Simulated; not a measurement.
# Cu2Al2O4, r2SCAN +U: a self-consistent calculation at fixed positions

Program: an electronic-structure code (development build), plane waves with its own PAW datasets. The cell matches entry 9008313 of the Crystallography Open Database, at 0.993 times its volume per atom.

## Input

Lengths are in Å, energies in eV and positions fractional. Keys for the starting density, mixing and convergence are left out.

```yaml
crystal:
  lattice:
    - [2.85107299, 0.0, 0.0]
    - [-1.42553649, 2.46910103, 0.0]
    - [0.0, 0.0, 11.26562885]
  atoms:
    - { symbol: Cu, position: [0.33333, 0.66667, 0.25] }
    - { symbol: Cu, position: [0.66666, 0.33333, 0.75] }
    - { symbol: Al, position: [0.0, 0.0, 0.0] }
    - { symbol: Al, position: [0.0, 0.0, 0.5] }
    - { symbol: O, position: [0.33333, 0.66667, 0.0859] }
    - { symbol: O, position: [0.66666, 0.33333, 0.5859] }
    - { symbol: O, position: [0.33333, 0.66667, 0.4141] }
    - { symbol: O, position: [0.66667, 0.33334, 0.9141] }
kpoints:
  mp_grid: { grid: [7, 7, 2], shift: [0.0, 0.0, 0.5] }
magnetization:
  spin_polarized: true
scf:
  occupations: { method: fermi_dirac }
hamiltonian:
  pseudopotentials: { kind: paw }
  xc: r2scan
  hubbard:
    projectors: all-electron-ortho-atomic
    sites: [{ species: Cu, l: d, u_eff: 4.16 }]
basis:
  ecutwfc: 500
```

## Result

- Free energy: -16624.4686 eV per cell, -2078.0586 eV per atom (its zero depends on the PAW datasets)
- Energy extrapolated to zero smearing: -16624.4686 eV per cell
- Valence electrons: 68
- k-points at the start of the run: 8
- Spin: collinear, with every site's spin moment under 0.01 μB

Electrons near each atom are the smooth valence density's integral over a sphere (radii in Å: Cu 1.40, Al 1.40, O 0.95). The spheres may overlap, only waves up to 11 Å⁻¹ are summed, and the values aren't ionic charges.

| Atom | Electrons |
|---|---|
| Cu 1 | 19.00 |
| Cu 2 | 19.00 |
| Al 3 | 3.87 |
| Al 4 | 3.87 |
| O 5 | 5.90 |
| O 6 | 5.90 |
| O 7 | 5.90 |
| O 8 | 5.90 |

Long-wave Fourier components of the smooth valence density, as its integral over the cell times exp(-iG·r), in electrons:

| h k l | d, Å | Re | Im |
|---|---|---|---|
| 0 0 2 | 5.633 | -20.7 | 0.00 |
| 0 0 4 | 2.816 | 19.5 | 0.00 |
| 0 1 0 | 2.469 | -20.8 | 0.00 |
| 1 0 0 | 2.469 | -20.8 | 0.00 |
| 1 -1 0 | 2.469 | -20.8 | 0.00 |
| 0 1 1 | 2.412 | 29.3 | 0.00 |
| 0 1 -1 | 2.412 | -29.3 | 0.00 |
| 1 0 1 | 2.412 | -29.3 | 0.00 |
| 1 0 -1 | 2.412 | 29.3 | 0.00 |
| 1 -1 1 | 2.412 | 29.3 | 0.00 |
| 1 -1 -1 | 2.412 | -29.3 | 0.00 |
| 0 1 2 | 2.261 | 9.14 | 0.00 |
| 0 1 -2 | 2.261 | 9.14 | 0.00 |
| 1 0 2 | 2.261 | 9.14 | 0.00 |

This state isn't known to be the ground state.
